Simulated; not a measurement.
# YbSn2Ir2Ni2Si2Te, r2SCAN: a self-consistent calculation at fixed positions

Program: an electronic-structure code (development build), plane waves with its own PAW datasets. The cell is a stack of two films. It was generated, and needn't be a real material.

## Input

Lengths are in Å, energies in eV and positions fractional. Keys for the starting density, mixing and convergence are left out.

```yaml
crystal:
  lattice:
    - [4.146496, 0.022906, 0.042281]
    - [2.103375, 5.48338, 0.022163]
    - [0.087251, 0.001604, 8.547441]
  atoms:
    - { symbol: Yb, position: [0.155349, 0.279279, 0.242802] }
    - { symbol: Sn, position: [0.473166, 0.640751, 0.422012] }
    - { symbol: Sn, position: [0.829145, 0.925062, 0.065059] }
    - { symbol: Ir, position: [0.427463, 0.718649, 0.121321] }
    - { symbol: Ir, position: [0.861365, 0.86447, 0.362416] }
    - { symbol: Ni, position: [0.176206, 0.510403, 0.573615] }
    - { symbol: Ni, position: [0.599645, 0.663429, 0.779417] }
    - { symbol: Si, position: [0.24303, 0.390682, 0.841895] }
    - { symbol: Si, position: [0.396077, 0.087129, 0.923067] }
    - { symbol: Te, position: [0.89307, 0.08773, 0.677608] }
kpoints:
  mp_grid: { grid: [5, 4, 2], shift: [0.5, 0.0, 0.5] }
magnetization:
  spin_polarized: false
scf:
  occupations: { method: fermi_dirac }
  lower_state_search: standard
hamiltonian:
  pseudopotentials: { kind: paw }
  xc: r2scan
basis:
  ecutwfc: 500
```

## Result

- Free energy: -69736.0630 eV per cell, -6973.6063 eV per atom (its zero depends on the PAW datasets)
- Energy extrapolated to zero smearing: -69735.9249 eV per cell
- Valence electrons: 146
- k-points at the start of the run: 20
- Spin: not polarised

Electrons near each atom are the smooth valence density's integral over a sphere (radii in Å: Yb 1.40, Sn 1.40, Ir 1.40, Ni 1.38, Si 1.40, Te 1.40). The spheres may overlap, only waves up to 11 Å⁻¹ are summed, and the values aren't ionic charges.

| Atom | Electrons |
|---|---|
| Yb 1 | 21.98 |
| Sn 2 | 12.94 |
| Sn 3 | 13.07 |
| Ir 4 | 16.23 |
| Ir 5 | 16.19 |
| Ni 6 | 17.91 |
| Ni 7 | 17.30 |
| Si 8 | 3.80 |
| Si 9 | 4.41 |
| Te 10 | 13.97 |

Long-wave Fourier components of the smooth valence density, as its integral over the cell times exp(-iG·r), in electrons:

| h k l | d, Å | Re | Im |
|---|---|---|---|
| 0 0 1 | 8.546 | -11.3 | -14.3 |
| 0 1 0 | 5.472 | -7.56 | 23.6 |
| 0 1 1 | 4.609 | 12.9 | -6.47 |
| 0 1 -1 | 4.608 | 18.8 | 9.88 |
| 0 0 2 | 4.273 | -19.9 | -13.3 |
| 1 1 0 | 3.891 | -2.81 | -0.11 |
| 1 0 0 | 3.863 | 4.14 | -5.14 |
| 1 1 1 | 3.567 | -0.06 | -1.76 |
| 1 0 1 | 3.545 | -28.4 | -0.31 |
| 1 1 -1 | 3.516 | -4.52 | -28.9 |
| 1 0 -1 | 3.495 | 3.30 | 15.3 |
| 0 1 2 | 3.368 | -9.89 | 16.2 |
| 0 1 -2 | 3.367 | 6.39 | 14.3 |
| 1 1 2 | 2.905 | 18.1 | 20.0 |

This state isn't known to be the ground state.
